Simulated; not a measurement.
# Rh4Ga12, PBE: a self-consistent calculation at fixed positions

Program: an electronic-structure code (development build), plane waves with its own PAW datasets. The cell is a known structure type with other elements put in, then strained and with its atoms displaced. It was generated, and needn't be a real material.

## Input

Lengths are in Å, energies in eV and positions fractional. Keys for the starting density, mixing and convergence are left out.

```yaml
crystal:
  lattice:
    - [-3.973755, 4.01899, 3.981048]
    - [4.009007, -4.021851, 4.01916]
    - [3.956806, 4.004902, -3.983908]
  atoms:
    - { symbol: Rh, position: [0.50625, 0.502475, 0.508691] }
    - { symbol: Rh, position: [0.982163, 0.995921, 0.470463] }
    - { symbol: Rh, position: [0.529523, 0.027909, 0.030594] }
    - { symbol: Rh, position: [0.999429, 0.498191, 0.032548] }
    - { symbol: Ga, position: [0.497704, 0.163243, 0.368588] }
    - { symbol: Ga, position: [0.825301, 0.139018, 0.658663] }
    - { symbol: Ga, position: [0.504062, 0.86015, 0.657839] }
    - { symbol: Ga, position: [0.172564, 0.833286, 0.334145] }
    - { symbol: Ga, position: [0.351943, 0.464107, 0.139115] }
    - { symbol: Ga, position: [0.687269, 0.855583, 0.166954] }
    - { symbol: Ga, position: [0.679173, 0.528041, 0.872599] }
    - { symbol: Ga, position: [0.327837, 0.168822, 0.832037] }
    - { symbol: Ga, position: [0.133709, 0.347501, 0.489115] }
    - { symbol: Ga, position: [0.167216, 0.664977, 0.810544] }
    - { symbol: Ga, position: [0.866167, 0.665253, 0.532357] }
    - { symbol: Ga, position: [0.851541, 0.338958, 0.210747] }
kpoints:
  mp_grid: { grid: [3, 3, 3], shift: [0.5, 0.5, 0.0] }
magnetization:
  spin_polarized: false
scf:
  occupations: { method: fermi_dirac }
  lower_state_search: "off"
hamiltonian:
  pseudopotentials: { kind: paw }
  xc: pbe
basis:
  ecutwfc: 420
```

## Result

- Free energy: -70999.2984 eV per cell, -4437.4561 eV per atom (its zero depends on the PAW datasets)
- Energy extrapolated to zero smearing: -70999.1769 eV per cell
- Valence electrons: 224
- k-points at the start of the run: 14
- Spin: not polarised

Electrons near each atom are the smooth valence density's integral over a sphere (radii in Å: Rh 1.40, Ga 1.40). The spheres may overlap, only waves up to 11 Å⁻¹ are summed, and the values aren't ionic charges.

| Atom | Electrons |
|---|---|
| Rh 1 | 16.99 |
| Rh 2 | 17.42 |
| Rh 3 | 17.25 |
| Rh 4 | 17.08 |
| Ga 5 | 12.56 |
| Ga 6 | 12.57 |
| Ga 7 | 12.36 |
| Ga 8 | 12.85 |
| Ga 9 | 12.31 |
| Ga 10 | 13.27 |
| Ga 11 | 12.43 |
| Ga 12 | 12.43 |
| Ga 13 | 12.62 |
| Ga 14 | 12.31 |
| Ga 15 | 12.46 |
| Ga 16 | 13.12 |

Long-wave Fourier components of the smooth valence density, as the integral over the cell of the density times exp(-iG·r), in electrons:

| h k l | d, Å | Re | Im |
|---|---|---|---|
| 0 1 0 | 5.670 | -8.05 | -2.86 |
| 0 1 -1 | 5.667 | -7.80 | -0.06 |
| 1 -1 0 | 5.665 | -13.1 | 0.94 |
| 1 0 0 | 5.663 | -5.93 | 6.12 |
| 0 0 1 | 5.641 | -15.3 | -6.34 |
| 1 0 -1 | 5.620 | -17.5 | 4.98 |
| 1 -1 1 | 4.012 | -35.4 | 1.70 |
| 1 1 -1 | 4.000 | -46.9 | 1.84 |
| 1 -1 -1 | 3.983 | -37.7 | -4.17 |
| 1 -2 1 | 3.280 | -14.2 | -1.97 |
| 0 2 -1 | 3.278 | -19.9 | 1.74 |
| 1 -2 0 | 3.273 | -17.0 | 5.35 |
| 1 1 0 | 3.272 | -14.9 | 9.61 |
| 1 0 1 | 3.270 | -10.4 | -3.39 |

This state isn't known to be the ground state.
